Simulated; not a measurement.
# As2Al2N9Cs2, r2SCAN: a self-consistent calculation at fixed positions

Program: an electronic-structure code (development build), plane waves with its own PAW datasets. The cell is a known structure type with other elements put in, at an estimated volume, with no exact symmetry. It was generated, and needn't be a real material.

## Input

Lengths are in Å, energies in eV and positions fractional. Keys for the starting density, mixing and convergence are left out.

```yaml
crystal:
  lattice:
    - [7.05206235, 0.00492333, 0.0685012]
    - [-0.71868469, 7.98115324, -0.015454]
    - [-1.49473781, -1.60734663, 4.47509521]
  atoms:
    - { symbol: As, position: [0.849149, 0.271502, 0.118476] }
    - { symbol: As, position: [0.153201, 0.710289, 0.874216] }
    - { symbol: Al, position: [0.717104, 0.461119, 0.674815] }
    - { symbol: Al, position: [0.286792, 0.534439, 0.348085] }
    - { symbol: "N", position: [0.789338, 0.282925, 0.44511] }
    - { symbol: "N", position: [0.202535, 0.728219, 0.579163] }
    - { symbol: "N", position: [0.771245, 0.103239, 0.876837] }
    - { symbol: "N", position: [0.229644, 0.889003, 0.121263] }
    - { symbol: "N", position: [0.759493, 0.431056, 0.042497] }
    - { symbol: "N", position: [0.234732, 0.559587, 0.947044] }
    - { symbol: "N", position: [0.915141, 0.673775, 0.787075] }
    - { symbol: "N", position: [0.094495, 0.32235, 0.193939] }
    - { symbol: "N", position: [0.49893, 0.497658, 0.510701] }
    - { symbol: Cs, position: [0.681517, 0.86511, 0.270395] }
    - { symbol: Cs, position: [0.29609, 0.147398, 0.703226] }
kpoints:
  mp_grid: { grid: [3, 3, 4], shift: [0.0, 0.0, 0.5] }
magnetization:
  spin_polarized: false
scf:
  occupations: { method: fermi_dirac }
  lower_state_search: "off"
hamiltonian:
  pseudopotentials: { kind: paw }
  xc: r2scan
basis:
  ecutwfc: 500
```

## Result

- Free energy: -25623.1183 eV per cell, -1708.2079 eV per atom (its zero depends on the PAW datasets)
- Energy extrapolated to zero smearing: -25622.8546 eV per cell
- Valence electrons: 99
- k-points at the start of the run: 18
- Spin: not polarised

Electrons near each atom are the smooth valence density's integral over a sphere (radii in Å: As 1.40, Al 1.40, N 1.02, Cs 1.40). The spheres may overlap, only waves up to 11 Å⁻¹ are summed, and the values aren't ionic charges.

| Atom | Electrons |
|---|---|
| As 1 | 18.00 |
| As 2 | 18.70 |
| Al 3 | 4.32 |
| Al 4 | 4.02 |
| N 5 | 4.90 |
| N 6 | 5.01 |
| N 7 | 5.39 |
| N 8 | 5.12 |
| N 9 | 5.17 |
| N 10 | 5.40 |
| N 11 | 5.09 |
| N 12 | 5.01 |
| N 13 | 5.07 |
| Cs 14 | 6.70 |
| Cs 15 | 6.70 |

Long-wave Fourier components of the smooth valence density, as its integral over the cell times exp(-iG·r), in electrons:

| h k l | d, Å | Re | Im |
|---|---|---|---|
| 0 1 0 | 7.512 | -12.3 | -0.89 |
| 1 0 0 | 6.621 | 17.3 | -0.64 |
| 1 -1 0 | 5.520 | -29.5 | 1.76 |
| 0 1 -1 | 4.597 | 14.4 | 1.96 |
| 1 1 0 | 4.553 | 21.4 | 0.99 |
| 0 0 1 | 4.488 | 18.4 | 1.74 |
| 1 0 -1 | 4.473 | 0.27 | -0.49 |
| 1 1 -1 | 4.250 | 25.7 | -0.19 |
| 0 2 0 | 3.756 | -21.3 | -1.23 |
| 1 -2 0 | 3.575 | -8.74 | 2.45 |
| 1 -1 -1 | 3.535 | -33.1 | 3.05 |
| 0 2 -1 | 3.526 | -33.4 | -0.92 |
| 1 -1 1 | 3.432 | -3.15 | 1.69 |
| 0 1 1 | 3.382 | -17.0 | -2.02 |

This state isn't known to be the ground state.
